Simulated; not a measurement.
# Pd2Ni2O4, PBE +U: a self-consistent calculation at fixed positions

Program: an electronic-structure code (development build), plane waves with its own PAW datasets. The cell is a known structure type with other elements put in, at an estimated volume. It was generated, and needn't be a real material.

## Input

Lengths are in Å, energies in eV and positions fractional. Keys for the starting density, mixing and convergence are left out.

```yaml
crystal:
  lattice:
    - [0.0, 4.98165998, 0.0]
    - [2.87616479, 0.0, 0.0]
    - [0.0, -1.66055333, 6.02528781]
  atoms:
    - { symbol: Pd, position: [0.0, 0.0, 0.0], spin: 4.74 }
    - { symbol: Pd, position: [0.5, 0.5, 0.0], spin: -4.74 }
    - { symbol: Ni, position: [0.0, 0.5, 0.5], spin: 0.16 }
    - { symbol: Ni, position: [0.5, 0.0, 0.5], spin: -0.16 }
    - { symbol: O, position: [0.11215, 0.0, 0.33645], spin: 0.6 }
    - { symbol: O, position: [0.61215, 0.5, 0.33645], spin: 0.6 }
    - { symbol: O, position: [0.38785, 0.5, 0.66355], spin: 0.6 }
    - { symbol: O, position: [0.88785, 0.0, 0.66355], spin: 0.6 }
kpoints:
  mp_grid: { grid: [4, 6, 3], shift: [0.0, 0.5, 0.5] }
magnetization:
  spin_polarized: true
scf:
  occupations: { method: gaussian, width: 0.0233 }
hamiltonian:
  pseudopotentials: { kind: paw }
  xc: pbe
  hubbard:
    projectors: all-electron-ortho-atomic
    sites: [{ species: Ni, l: d, u_eff: 6.16 }]
basis:
  ecutwfc: 420
```

## Result

- Free energy: -27885.5922 eV per cell, -3485.6990 eV per atom (its zero depends on the PAW datasets)
- Valence electrons: 96
- Spin: collinear
- Total spin moment of the cell: about -2.3 μB

Electrons near each atom are the smooth valence density's integral over a sphere (radii in Å: Pd 1.40, Ni 1.38, O 0.95). The spheres may overlap, only waves up to 11 Å⁻¹ are summed, and the values aren't ionic charges. The spin moments are the program's own, from other spheres that don't overlap.

| Atom | Electrons | Spin moment, μB |
|---|---|---|
| Pd 1 | 17.27 | 0.04 |
| Pd 2 | 17.27 | 0.04 |
| Ni 3 | 18.54 | -1.35 |
| Ni 4 | 18.54 | -1.35 |
| O 5 | 5.70 | 0.10 |
| O 6 | 5.70 | 0.10 |
| O 7 | 5.70 | 0.10 |
| O 8 | 5.70 | 0.10 |

Long-wave Fourier components of the smooth valence density, as its integral over the cell times exp(-iG·r), in electrons:

| h k l | d, Å | Re | Im |
|---|---|---|---|
| 0 0 1 | 6.025 | -12.7 | 0.00 |
| 0 0 2 | 3.013 | 42.0 | 0.00 |
| 1 1 0 | 2.467 | 6.53 | 0.00 |
| 1 -1 0 | 2.467 | 6.53 | 0.00 |
| 2 0 -1 | 2.467 | 6.51 | 0.00 |
| 1 1 -1 | 2.401 | 44.9 | 0.00 |
| 1 -1 -1 | 2.401 | 44.9 | 0.00 |
| 2 0 0 | 2.401 | 44.9 | 0.00 |
| 1 1 1 | 2.181 | 26.4 | 0.00 |
| 1 -1 1 | 2.181 | 26.4 | 0.00 |
| 2 0 -2 | 2.181 | 26.3 | 0.00 |
| 1 1 -2 | 2.051 | -17.4 | 0.00 |
| 1 -1 -2 | 2.051 | -17.4 | 0.00 |
| 2 0 1 | 2.051 | -17.5 | 0.00 |

This state isn't known to be the ground state.
